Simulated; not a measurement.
# SrFeO2, PBE0: a self-consistent calculation at fixed positions

Program: an electronic-structure code (development build), plane waves with its own PAW datasets. The cell matches entry 4124111 of the Crystallography Open Database, at 1.019 times its volume per atom.

## Input

Lengths are in Å, energies in eV and positions fractional. Keys for the starting density, mixing and convergence are left out.

```yaml
crystal:
  lattice:
    - [4.01573, 0.0, 0.0]
    - [0.0, 4.01573, 0.0]
    - [0.0, 0.0, 3.496281]
  atoms:
    - { symbol: Sr, position: [0.5, 0.5, 0.5], spin: 0.0 }
    - { symbol: Fe, position: [0.0, 0.0, 0.0], spin: 4.0 }
    - { symbol: O, position: [0.5, 0.0, 0.0], spin: 0.0 }
    - { symbol: O, position: [0.0, 0.5, 0.0], spin: 0.0 }
kpoints:
  mp_grid: { grid: [5, 5, 5], shift: [0, 0, 0] }
magnetization:
  spin_polarized: true
scf:
  occupations: { method: fermi_dirac }
hamiltonian:
  pseudopotentials: { kind: paw }
  xc: pbe0
basis:
  ecutwfc: 420
```

## Result

- Free energy: -9164.1032 eV per cell, -2291.0258 eV per atom (its zero depends on the PAW datasets)
- Energy extrapolated to zero smearing: -9164.1032 eV per cell
- Valence electrons: 38
- k-points at the start of the run: 18
- Spin: collinear
- Total spin moment of the cell: about 4.0 μB

Electrons near each atom are the smooth valence density's integral over a sphere (radii in Å: Sr 1.40, Fe 1.40, O 0.95). The spheres may overlap, only waves up to 11 Å⁻¹ are summed, and the values aren't ionic charges. The spin moments are the program's own, from other spheres that don't overlap.

| Atom | Electrons | Spin moment, μB |
|---|---|---|
| Sr 1 | 8.08 | -0.01 |
| Fe 2 | 15.61 | 3.46 |
| O 3 | 5.73 | 0.15 |
| O 4 | 5.73 | 0.15 |

Long-wave Fourier components of the smooth valence density, as its integral over the cell times exp(-iG·r), in electrons:

| h k l | d, Å | Re | Im |
|---|---|---|---|
| 0 1 0 | 4.016 | 6.63 | 0.00 |
| 1 0 0 | 4.016 | 6.63 | 0.00 |
| 0 0 1 | 3.496 | 16.6 | 0.00 |
| 1 1 0 | 2.840 | 6.50 | 0.00 |
| 1 -1 0 | 2.840 | 6.50 | 0.00 |
| 0 1 1 | 2.637 | 14.3 | 0.00 |
| 0 1 -1 | 2.637 | 14.3 | 0.00 |
| 1 0 1 | 2.637 | 14.3 | 0.00 |
| 1 0 -1 | 2.637 | 14.3 | 0.00 |
| 1 1 1 | 2.204 | -0.62 | 0.00 |
| 1 1 -1 | 2.204 | -0.62 | 0.00 |
| 1 -1 1 | 2.204 | -0.62 | 0.00 |
| 1 -1 -1 | 2.204 | -0.62 | 0.00 |
| 0 2 0 | 2.008 | 17.0 | 0.00 |

This state isn't known to be the ground state. A hybrid can settle in a wrong state on a partly filled d or f shell, so these values are doubtful.
